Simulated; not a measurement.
# Co2ScSn, LDA: a self-consistent calculation at fixed positions

Program: an electronic-structure code (development build), plane waves with its own PAW datasets. The cell matches entry 1524743 of the Crystallography Open Database, at 1.018 times its volume per atom.

## Input

Lengths are in Å, energies in eV and positions fractional. Keys for the starting density, mixing and convergence are left out.

```yaml
crystal:
  lattice:
    - [0.0, 3.11237, 3.11237]
    - [3.11237, 0.0, 3.11237]
    - [3.11237, 3.11237, 0.0]
  atoms:
    - { symbol: Co, position: [0.25, 0.25, 0.25] }
    - { symbol: Co, position: [0.75, 0.75, 0.75] }
    - { symbol: Sc, position: [0.5, 0.5, 0.5] }
    - { symbol: Sn, position: [0.0, 0.0, 0.0] }
kpoints:
  mp_grid: { grid: [5, 5, 5], shift: [0.0, 0.0, 0.0] }
magnetization:
  spin_polarized: false
scf:
  occupations: { method: fermi_dirac, width: 0.0514 }
  lower_state_search: "off"
hamiltonian:
  pseudopotentials: { kind: paw }
  xc: lda
basis:
  ecutwfc: 420
```

## Result

- Free energy: -18095.7470 eV per cell, -4523.9368 eV per atom (its zero depends on the PAW datasets)
- Energy extrapolated to zero smearing: -18095.7253 eV per cell
- Valence electrons: 59
- k-points at the start of the run: 10
- Spin: not polarised

Electrons near each atom are the smooth valence density's integral over a sphere (radii in Å: Co 1.39, Sc 1.40, Sn 1.40). The spheres may overlap, only waves up to 11 Å⁻¹ are summed, and the values aren't ionic charges.

| Atom | Electrons |
|---|---|
| Co 1 | 16.76 |
| Co 2 | 16.76 |
| Sc 3 | 9.74 |
| Sn 4 | 12.44 |

Long-wave Fourier components of the smooth valence density, as its integral over the cell times exp(-iG·r), in electrons:

| h k l | d, Å | Re | Im |
|---|---|---|---|
| 0 0 1 | 3.594 | 2.08 | 0.00 |
| 0 1 0 | 3.594 | 2.08 | 0.00 |
| 1 0 0 | 3.594 | 2.08 | 0.00 |
| 1 1 1 | 3.594 | 2.08 | 0.00 |
| 0 1 1 | 3.112 | -10.8 | 0.00 |
| 1 0 1 | 3.112 | -10.8 | 0.00 |
| 1 1 0 | 3.112 | -10.8 | 0.00 |
| 0 1 -1 | 2.201 | 31.1 | 0.00 |
| 1 0 -1 | 2.201 | 31.1 | 0.00 |
| 1 1 2 | 2.201 | 31.1 | 0.00 |
| 1 -1 0 | 2.201 | 31.1 | 0.00 |
| 1 2 1 | 2.201 | 31.1 | 0.00 |
| 2 1 1 | 2.201 | 31.1 | 0.00 |
| 1 1 -1 | 1.877 | 1.06 | 0.00 |

This state isn't known to be the ground state.
